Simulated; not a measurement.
# Na5SeCoO2, a composed functional: a self-consistent calculation at fixed positions

Program: an electronic-structure code (development build), plane waves with its own PAW datasets. The cell is a known structure type with other elements put in, then strained and with its atoms displaced. It was generated, and needn't be a real material.

## Input

Lengths are in Å, energies in eV and positions fractional. Keys for the starting density, mixing and convergence are left out.

```yaml
crystal:
  lattice:
    - [4.614339, 0.05308, 0.050766]
    - [0.05308, 4.522913, -0.044901]
    - [0.088946, -0.078671, 8.196656]
  atoms:
    - { symbol: Na, position: [0.001688, 0.992233, 0.506966] }
    - { symbol: Se, position: [0.533363, 0.464385, 0.481558] }
    - { symbol: Na, position: [0.976556, 0.499919, 0.263789] }
    - { symbol: Na, position: [0.470537, 0.976876, 0.244475] }
    - { symbol: Na, position: [0.001868, 0.486916, 0.767445] }
    - { symbol: Na, position: [0.4885, 0.993628, 0.738328] }
    - { symbol: Co, position: [0.01728, 0.029185, 0.998593] }
    - { symbol: O, position: [0.997827, 0.961445, 0.201781] }
    - { symbol: O, position: [0.069111, 0.944369, 0.785396] }
kpoints:
  mp_grid: { grid: [4, 4, 3], shift: [0.0, 0.0, 0.0] }
magnetization:
  spin_polarized: false
scf:
  occupations: { method: methfessel_paxton, width: 0.012 }
  lower_state_search: "off"
hamiltonian:
  pseudopotentials: { kind: paw }
  xc: { exchange: r2scan, correlation: pbe }
basis:
  ecutwfc: 500
```

## Result

- Free energy: -19192.5497 eV per cell, -2132.5055 eV per atom (its zero depends on the PAW datasets)
- Energy extrapolated to zero smearing: -19192.5498 eV per cell
- Valence electrons: 90
- k-points at the start of the run: 26
- Spin: not polarised

Electrons near each atom are the smooth valence density's integral over a sphere (radii in Å: Na 1.40, Se 1.40, Co 1.39, O 0.95). The spheres may overlap, only waves up to 11 Å⁻¹ are summed, and the values aren't ionic charges.

| Atom | Electrons |
|---|---|
| Na 1 | 8.30 |
| Se 2 | 15.09 |
| Na 3 | 8.45 |
| Na 4 | 8.38 |
| Na 5 | 8.42 |
| Na 6 | 8.54 |
| Co 7 | 17.45 |
| O 8 | 5.75 |
| O 9 | 5.74 |

Long-wave Fourier components of the smooth valence density, as its integral over the cell times exp(-iG·r), in electrons:

| h k l | d, Å | Re | Im |
|---|---|---|---|
| 0 0 1 | 8.194 | -4.39 | -1.17 |
| 1 0 0 | 4.613 | 19.5 | -2.02 |
| 0 1 0 | 4.521 | 19.3 | -1.39 |
| 0 0 2 | 4.097 | -4.05 | 3.15 |
| 1 0 1 | 4.058 | 25.4 | -3.20 |
| 0 1 -1 | 3.992 | 20.8 | -1.42 |
| 1 0 -1 | 3.982 | 19.3 | -6.25 |
| 0 1 1 | 3.926 | 21.6 | 2.51 |
| 1 1 0 | 3.268 | 13.2 | -6.97 |
| 1 -1 0 | 3.192 | 10.8 | -9.56 |
| 1 0 2 | 3.098 | 1.10 | 3.74 |
| 0 1 -2 | 3.067 | -0.03 | 0.02 |
| 1 1 1 | 3.037 | -3.69 | -4.70 |
| 1 1 -1 | 3.034 | -2.83 | -2.77 |

This state isn't known to be the ground state.
